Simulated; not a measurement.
# Cu2Pr2, PBE: a self-consistent calculation at fixed positions

Program: an electronic-structure code (development build), plane waves with its own PAW datasets. The system is an isolated atom, molecule or cluster in a periodic box.

## Input

Lengths are in Å, energies in eV and positions fractional. Keys for the starting density, mixing and convergence are left out.

```yaml
crystal:
  lattice:
    - [12.722477, 0.0, 0.0]
    - [0.0, 13.412611, 0.0]
    - [0.0, 0.0, 13.672779]
  atoms:
    - { symbol: Cu, position: [0.414966589, 0.557397423, 0.567371554], spin: 1 }
    - { symbol: Pr, position: [0.604031415, 0.624405643, 0.631552508], spin: 2 }
    - { symbol: Pr, position: [0.419443626, 0.575000514, 0.368447492], spin: 2 }
    - { symbol: Cu, position: [0.395968585, 0.375594357, 0.412174651], spin: 1 }
kpoints:
  mp_grid: { grid: [1, 1, 1], shift: [0.0, 0.0, 0.0] }
magnetization:
  spin_polarized: true
scf:
  occupations: { method: fermi_dirac }
hamiltonian:
  pseudopotentials: { kind: paw }
  xc: pbe
basis:
  ecutwfc: 420
```

## Result

- Free energy: -27111.5117 eV per cell, -6777.8779 eV per atom (its zero depends on the PAW datasets)
- Energy extrapolated to zero smearing: -27111.3037 eV per cell
- Valence electrons: 64
- k-points at the start of the run: 1
- Spin: collinear
- Total spin moment of the cell: about 7.4 μB

Electrons near each atom are the smooth valence density's integral over a sphere (radii in Å: Cu 1.40, Pr 1.40). The spheres may overlap, only waves up to 11 Å⁻¹ are summed, and the values aren't ionic charges. The spin moments are the program's own, from other spheres that don't overlap.

| Atom | Electrons | Spin moment, μB |
|---|---|---|
| Cu 1 | 18.31 | 0.05 |
| Pr 2 | 10.46 | 2.69 |
| Pr 3 | 10.49 | 2.58 |
| Cu 4 | 18.15 | -0.01 |

Long-wave Fourier components of the smooth valence density, as its integral over the cell times exp(-iG·r), in electrons:

| h k l | d, Å | Re | Im |
|---|---|---|---|
| 0 0 1 | 13.673 | -49.9 | -2.09 |
| 0 1 0 | 13.413 | -50.5 | 7.39 |
| 1 0 0 | 12.723 | -51.4 | -19.5 |
| 0 1 1 | 9.575 | 27.9 | -2.71 |
| 0 1 -1 | 9.575 | 51.5 | -5.29 |
| 1 0 1 | 9.314 | 29.1 | 19.0 |
| 1 0 -1 | 9.314 | 51.3 | 15.4 |
| 1 1 0 | 9.230 | 33.8 | 10.6 |
| 1 -1 0 | 9.230 | 47.9 | 23.1 |
| 1 1 1 | 7.650 | -10.6 | -11.8 |
| 1 1 -1 | 7.650 | -43.4 | -10.4 |
| 1 -1 1 | 7.650 | -39.0 | -19.6 |
| 1 -1 -1 | 7.650 | -35.9 | -16.8 |
| 0 0 2 | 6.836 | 18.6 | 2.61 |

This state isn't known to be the ground state.
